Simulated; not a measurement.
# O4CuPr2, PBE +U: a self-consistent calculation at fixed positions

Program: an electronic-structure code (development build), plane waves with its own PAW datasets. The cell is strained, with displaced atoms. It was generated, and needn't be a real material.

## Input

Lengths are in Å, energies in eV and positions fractional. Keys for the starting density, mixing and convergence are left out.

```yaml
crystal:
  lattice:
    - [-0.073463, 4.058427, 0.137335]
    - [4.05119, -0.073463, 0.020644]
    - [1.956967, 1.780294, -6.190322]
  atoms:
    - { symbol: O, position: [0.476261, 0.991875, 0.004464] }
    - { symbol: O, position: [0.007105, 0.493123, 0.007562] }
    - { symbol: O, position: [0.749098, 0.257666, 0.488581] }
    - { symbol: O, position: [0.241336, 0.777421, 0.491478] }
    - { symbol: Cu, position: [0.000284, 0.992175, 0.009054] }
    - { symbol: Pr, position: [0.360558, 0.361596, 0.286747] }
    - { symbol: Pr, position: [0.645369, 0.647377, 0.701612] }
kpoints:
  mp_grid: { grid: [5, 5, 3], shift: [0.5, 0.0, 0.5] }
magnetization:
  spin_polarized: true
scf:
  occupations: { method: fermi_dirac }
hamiltonian:
  pseudopotentials: { kind: paw }
  xc: pbe
  hubbard:
    projectors: all-electron-ortho-atomic
    sites:
      - { species: Cu, l: d, u_eff: 4.94 }
      - { species: Pr, l: f, u_eff: 6.01 }
basis:
  ecutwfc: 420
```

## Result

- Free energy: -22769.2524 eV per cell, -3252.7503 eV per atom (its zero depends on the PAW datasets)
- Energy extrapolated to zero smearing: -22769.2279 eV per cell
- Valence electrons: 69
- k-points at the start of the run: 38
- Spin: collinear
- Total spin moment of the cell: about 3.9 μB

Electrons near each atom are the smooth valence density's integral over a sphere (radii in Å: O 0.95, Cu 1.40, Pr 1.40). The spheres may overlap, only waves up to 11 Å⁻¹ are summed, and the values aren't ionic charges. The spin moments are the program's own, from other spheres that don't overlap.

| Atom | Electrons | Spin moment, μB |
|---|---|---|
| O 1 | 5.60 | -0.02 |
| O 2 | 5.60 | -0.02 |
| O 3 | 5.68 | -0.05 |
| O 4 | 5.67 | -0.05 |
| Cu 5 | 18.79 | -0.01 |
| Pr 6 | 10.39 | 1.87 |
| Pr 7 | 10.31 | 1.90 |

Long-wave Fourier components of the smooth valence density, as its integral over the cell times exp(-iG·r), in electrons:

| h k l | d, Å | Re | Im |
|---|---|---|---|
| 0 0 1 | 6.258 | 12.0 | -2.38 |
| 1 0 0 | 3.932 | 6.72 | -0.86 |
| 0 1 0 | 3.866 | 7.14 | 1.00 |
| 0 1 1 | 3.839 | 6.31 | 0.00 |
| 1 0 1 | 3.778 | 6.97 | -2.16 |
| 0 0 2 | 3.129 | 23.0 | -1.94 |
| 1 0 -1 | 3.010 | 24.6 | -0.55 |
| 0 1 -1 | 2.923 | 23.7 | 0.89 |
| 1 -1 0 | 2.917 | 7.43 | -1.93 |
| 0 1 2 | 2.888 | 24.9 | -0.26 |
| 1 1 1 | 2.812 | 6.98 | -0.61 |
| 1 0 2 | 2.812 | 23.5 | -2.08 |
| 1 -1 -1 | 2.686 | 11.4 | 0.47 |
| 1 1 0 | 2.620 | 11.8 | -0.71 |

This state isn't known to be the ground state. An open f shell has many self-consistent states, and a run often ends in a higher one.
